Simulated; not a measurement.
# Hf4Ti3N3, PBE: a self-consistent calculation at fixed positions

Program: an electronic-structure code (development build), plane waves with its own PAW datasets. The cell is a stack of two films. It was generated, and needn't be a real material.

## Input

Lengths are in Å, energies in eV and positions fractional. Keys for the starting density, mixing and convergence are left out.

```yaml
crystal:
  lattice:
    - [3.077729, 0.008949, -0.020073]
    - [1.287512, 2.791483, 0.004523]
    - [-0.118392, 0.083872, 18.182801]
  atoms:
    - { symbol: Hf, position: [0.121853, 0.001658, 0.07826] }
    - { symbol: Hf, position: [0.578589, 0.521548, 0.23167] }
    - { symbol: Hf, position: [0.120159, 0.056724, 0.369815] }
    - { symbol: Hf, position: [0.660999, 0.5081, 0.525868] }
    - { symbol: Ti, position: [0.058289, 0.961917, 0.711571] }
    - { symbol: Ti, position: [0.388834, 0.29057, 0.834259] }
    - { symbol: Ti, position: [0.678829, 0.668843, 0.964263] }
    - { symbol: "N", position: [0.36151, 0.331185, 0.628833] }
    - { symbol: "N", position: [0.708098, 0.665048, 0.770859] }
    - { symbol: "N", position: [0.057907, 0.999237, 0.903509] }
kpoints:
  mp_grid: { grid: [6, 6, 1], shift: [0.0, 0.0, 0.0] }
magnetization:
  spin_polarized: false
scf:
  occupations: { method: fermi_dirac }
  lower_state_search: "off"
hamiltonian:
  pseudopotentials: { kind: paw }
  xc: pbe
basis:
  ecutwfc: 420
```

## Result

- Free energy: -71543.2669 eV per cell, -7154.3267 eV per atom (its zero depends on the PAW datasets)
- Energy extrapolated to zero smearing: -71543.0951 eV per cell
- Valence electrons: 155
- k-points at the start of the run: 20
- Spin: not polarised

Electrons near each atom are the smooth valence density's integral over a sphere (radii in Å: Hf 1.40, Ti 1.40, N 1.02). The spheres may overlap, only waves up to 11 Å⁻¹ are summed, and the values aren't ionic charges.

| Atom | Electrons |
|---|---|
| Hf 1 | 24.12 |
| Hf 2 | 24.01 |
| Hf 3 | 23.99 |
| Hf 4 | 23.90 |
| Ti 5 | 11.21 |
| Ti 6 | 11.44 |
| Ti 7 | 11.38 |
| N 8 | 4.67 |
| N 9 | 5.01 |
| N 10 | 4.94 |

Long-wave Fourier components of the smooth valence density, as its integral over the cell times exp(-iG·r), in electrons:

| h k l | d, Å | Re | Im |
|---|---|---|---|
| 0 0 1 | 18.181 | -1.35 | -16.6 |
| 0 0 2 | 9.091 | 2.93 | 0.94 |
| 0 0 3 | 6.060 | -2.91 | -3.06 |
| 0 0 4 | 4.545 | 9.27 | -17.9 |
| 0 0 5 | 3.636 | -5.79 | 4.70 |
| 0 0 6 | 3.030 | -14.2 | -42.2 |
| 1 0 0 | 2.791 | -1.15 | -2.09 |
| 0 1 0 | 2.788 | 0.72 | -1.85 |
| 1 0 -1 | 2.765 | 9.84 | -8.57 |
| 0 1 1 | 2.759 | 15.8 | 5.41 |
| 1 0 1 | 2.752 | 1.92 | -10.5 |
| 0 1 -1 | 2.752 | 16.1 | 9.76 |
| 1 0 -2 | 2.680 | 1.89 | 2.59 |
| 0 1 2 | 2.672 | 9.69 | 12.0 |

This state isn't known to be the ground state.
